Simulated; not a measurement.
# H2Na2Er2, r2SCAN: a self-consistent calculation at fixed positions

Program: an electronic-structure code (development build), plane waves with its own PAW datasets. The cell is a known structure type with other elements put in, at an estimated volume. It was generated, and needn't be a real material.

## Input

Lengths are in Å, energies in eV and positions fractional. Keys for the starting density, mixing and convergence are left out.

```yaml
crystal:
  lattice:
    - [1.77697746, 3.07781438, 0.0]
    - [-1.77697746, 3.07781438, 0.0]
    - [-1.77697746, 1.02593483, 8.69367372]
  atoms:
    - { symbol: H, position: [0.198, 0.604, 0.594] }
    - { symbol: H, position: [0.802, 0.396, 0.406] }
    - { symbol: Na, position: [0.3893, 0.2214, 0.1679] }
    - { symbol: Na, position: [0.6107, 0.7786, 0.8321] }
    - { symbol: Er, position: [0.11723, 0.76554, 0.35169] }
    - { symbol: Er, position: [0.88277, 0.23446, 0.64831] }
kpoints:
  mp_grid: { grid: [6, 6, 2], shift: [0.0, 0.0, 0.0] }
magnetization:
  spin_polarized: false
scf:
  occupations: { method: fermi_dirac }
  lower_state_search: standard
hamiltonian:
  pseudopotentials: { kind: paw }
  xc: r2scan
basis:
  ecutwfc: 500
```

## Result

- Free energy: -27199.7997 eV per cell, -4533.2999 eV per atom (its zero depends on the PAW datasets)
- Energy extrapolated to zero smearing: -27199.4489 eV per cell
- Valence electrons: 64
- k-points at the start of the run: 26
- Spin: not polarised

Electrons near each atom are the smooth valence density's integral over a sphere (radii in Å: H 0.66, Na 1.40, Er 1.40). The spheres may overlap, only waves up to 11 Å⁻¹ are summed, and the values aren't ionic charges.

| Atom | Electrons |
|---|---|
| H 1 | 0.74 |
| H 2 | 0.74 |
| Na 3 | 8.56 |
| Na 4 | 8.56 |
| Er 5 | 20.30 |
| Er 6 | 20.30 |

Long-wave Fourier components of the smooth valence density, as its integral over the cell times exp(-iG·r), in electrons:

| h k l | d, Å | Re | Im |
|---|---|---|---|
| 0 0 1 | 8.694 | -17.9 | 0.00 |
| 0 0 2 | 4.347 | -17.1 | 0.00 |
| 1 1 0 | 3.057 | 12.0 | 0.00 |
| 0 1 1 | 3.057 | 12.0 | 0.00 |
| 1 0 0 | 3.057 | 12.0 | 0.00 |
| 1 1 1 | 2.995 | 3.97 | 0.00 |
| 0 1 0 | 2.995 | 3.98 | 0.00 |
| 1 0 -1 | 2.995 | 3.97 | 0.00 |
| 0 0 3 | 2.898 | 14.1 | 0.00 |
| 1 1 -1 | 2.783 | -38.6 | 0.00 |
| 0 1 2 | 2.783 | -38.6 | 0.00 |
| 1 0 1 | 2.783 | -38.6 | 0.00 |
| 1 0 -2 | 2.651 | -9.92 | 0.00 |
| 1 1 2 | 2.651 | -9.92 | 0.00 |

This state isn't known to be the ground state.
